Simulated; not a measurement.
# Se4Er2Rb2Li, PBE: a self-consistent calculation at fixed positions

Program: an electronic-structure code (development build), plane waves with its own PAW datasets. The cell is a crystal's, with a point defect. It was generated, and needn't be a real material.

## Input

Lengths are in Å, energies in eV and positions fractional. Keys for the starting density, mixing and convergence are left out.

```yaml
crystal:
  lattice:
    - [6.523105, 3.732813, -0.000755]
    - [-2.173552, 3.731399, 0.002867]
    - [-0.003834, -2.483546, 8.2115]
  atoms:
    - { symbol: Se, position: [0.124974, 0.343559, 0.706535] }
    - { symbol: Se, position: [0.640775, 0.910293, 0.719013] }
    - { symbol: Se, position: [0.385119, 0.169648, 0.312244] }
    - { symbol: Se, position: [0.870062, 0.668967, 0.30225] }
    - { symbol: Er, position: [0.277862, 0.782181, 0.512213] }
    - { symbol: Er, position: [0.72764, 0.299456, 0.504065] }
    - { symbol: Rb, position: [0.97727, 0.975417, 0.994212] }
    - { symbol: Rb, position: [0.497644, 0.467608, 0.997744] }
    - { symbol: Li, position: [0.519198, 0.712681, 0.350862] }
kpoints:
  mp_grid: { grid: [3, 4, 3], shift: [0.5, 0.0, 0.5] }
magnetization:
  spin_polarized: false
scf:
  occupations: { method: fermi_dirac }
  lower_state_search: "off"
hamiltonian:
  pseudopotentials: { kind: paw }
  xc: pbe
basis:
  ecutwfc: 420
```

## Result

- Free energy: -52800.1102 eV per cell, -5866.6789 eV per atom (its zero depends on the PAW datasets)
- Energy extrapolated to zero smearing: -52799.5034 eV per cell
- Valence electrons: 129
- k-points at the start of the run: 19
- Spin: not polarised

Electrons near each atom are the smooth valence density's integral over a sphere (radii in Å: Se 1.40, Er 1.40, Rb 1.40, Li 1.40). The spheres may overlap, only waves up to 11 Å⁻¹ are summed, and the values aren't ionic charges.

| Atom | Electrons |
|---|---|
| Se 1 | 14.99 |
| Se 2 | 15.07 |
| Se 3 | 15.20 |
| Se 4 | 15.01 |
| Er 5 | 19.93 |
| Er 6 | 19.92 |
| Rb 7 | 7.47 |
| Rb 8 | 7.47 |
| Li 9 | 3.20 |

Long-wave Fourier components of the smooth valence density, as its integral over the cell times exp(-iG·r), in electrons:

| h k l | d, Å | Re | Im |
|---|---|---|---|
| 0 0 1 | 8.213 | -44.5 | 1.52 |
| 1 0 0 | 7.429 | -8.80 | 3.48 |
| 1 0 -1 | 5.977 | 6.09 | -1.93 |
| 1 0 1 | 5.137 | 8.43 | 4.49 |
| 0 1 0 | 4.178 | 1.51 | -1.63 |
| 0 1 -1 | 4.175 | -3.04 | -4.39 |
| 0 0 2 | 4.106 | 2.01 | 4.55 |
| 1 0 -2 | 3.848 | -2.43 | 2.27 |
| 2 0 0 | 3.715 | -20.3 | 2.33 |
| 1 -1 0 | 3.714 | -12.5 | -6.15 |
| 1 1 -1 | 3.689 | -11.3 | 9.41 |
| 2 0 -1 | 3.594 | -5.93 | 3.84 |
| 1 -1 1 | 3.592 | -5.96 | 1.04 |
| 1 1 0 | 3.572 | -5.92 | 0.41 |

This state isn't known to be the ground state.
